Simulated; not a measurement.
# W4Se8Fe, r2SCAN: a self-consistent calculation at fixed positions

Program: an electronic-structure code (development build), plane waves with its own PAW datasets. The cell is a crystal's, with a point defect. It was generated, and needn't be a real material.

## Input

Lengths are in Å, energies in eV and positions fractional. Keys for the starting density, mixing and convergence are left out.

```yaml
crystal:
  lattice:
    - [5.10951, 2.809964, -0.041903]
    - [-1.740257, 2.874201, -0.006946]
    - [-0.068904, -0.071402, 14.103428]
  atoms:
    - { symbol: W, position: [0.174842, 0.509439, 0.247108] }
    - { symbol: W, position: [0.669125, 0.986139, 0.252051] }
    - { symbol: W, position: [0.341447, 0.993861, 0.7497] }
    - { symbol: W, position: [0.835397, 0.497756, 0.747103] }
    - { symbol: Se, position: [0.16415, 0.49002, 0.61705] }
    - { symbol: Se, position: [0.675782, 0.000449, 0.623302] }
    - { symbol: Se, position: [0.338404, 0.983663, 0.124273] }
    - { symbol: Se, position: [0.839592, 0.502432, 0.120918] }
    - { symbol: Se, position: [0.167334, 0.49006, 0.878061] }
    - { symbol: Se, position: [0.680027, 0.001391, 0.880337] }
    - { symbol: Se, position: [0.33772, 0.02125, 0.377345] }
    - { symbol: Se, position: [0.82475, 0.520825, 0.380478] }
    - { symbol: Fe, position: [0.986591, 0.95639, 0.003833] }
kpoints:
  mp_grid: { grid: [3, 5, 2], shift: [0.5, 0.5, 0.0] }
magnetization:
  spin_polarized: false
scf:
  occupations: { method: fermi_dirac }
  lower_state_search: "off"
hamiltonian:
  pseudopotentials: { kind: paw }
  xc: r2scan
basis:
  ecutwfc: 500
```

## Result

- Free energy: -89901.3584 eV per cell, -6915.4891 eV per atom (its zero depends on the PAW datasets)
- Energy extrapolated to zero smearing: -89901.2477 eV per cell
- Valence electrons: 200
- k-points at the start of the run: 16
- Spin: not polarised

Electrons near each atom are the smooth valence density's integral over a sphere (radii in Å: W 1.40, Se 1.40, Fe 1.40). The spheres may overlap, only waves up to 11 Å⁻¹ are summed, and the values aren't ionic charges.

| Atom | Electrons |
|---|---|
| W 1 | 12.26 |
| W 2 | 12.25 |
| W 3 | 12.17 |
| W 4 | 12.27 |
| Se 5 | 14.99 |
| Se 6 | 15.09 |
| Se 7 | 15.18 |
| Se 8 | 15.23 |
| Se 9 | 15.15 |
| Se 10 | 15.11 |
| Se 11 | 15.04 |
| Se 12 | 15.02 |
| Fe 13 | 15.52 |

Long-wave Fourier components of the smooth valence density, as its integral over the cell times exp(-iG·r), in electrons:

| h k l | d, Å | Re | Im |
|---|---|---|---|
| 0 0 1 | 14.102 | 15.2 | -0.76 |
| 0 0 2 | 7.051 | -28.3 | -1.32 |
| 1 0 0 | 5.826 | 14.7 | 2.79 |
| 1 0 -1 | 5.411 | 16.2 | -0.86 |
| 1 0 1 | 5.358 | 13.5 | 2.43 |
| 0 0 3 | 4.701 | 13.4 | -0.11 |
| 1 0 -2 | 4.522 | 15.9 | 3.58 |
| 1 0 2 | 4.460 | 14.3 | -0.46 |
| 1 0 -3 | 3.684 | 9.58 | 3.16 |
| 1 0 3 | 3.633 | 12.4 | 4.53 |
| 0 0 4 | 3.526 | -48.3 | 0.20 |
| 0 1 0 | 3.357 | 11.7 | 4.49 |
| 0 1 -1 | 3.269 | 8.75 | 4.54 |
| 0 1 1 | 3.263 | 14.8 | 3.85 |

This state isn't known to be the ground state.
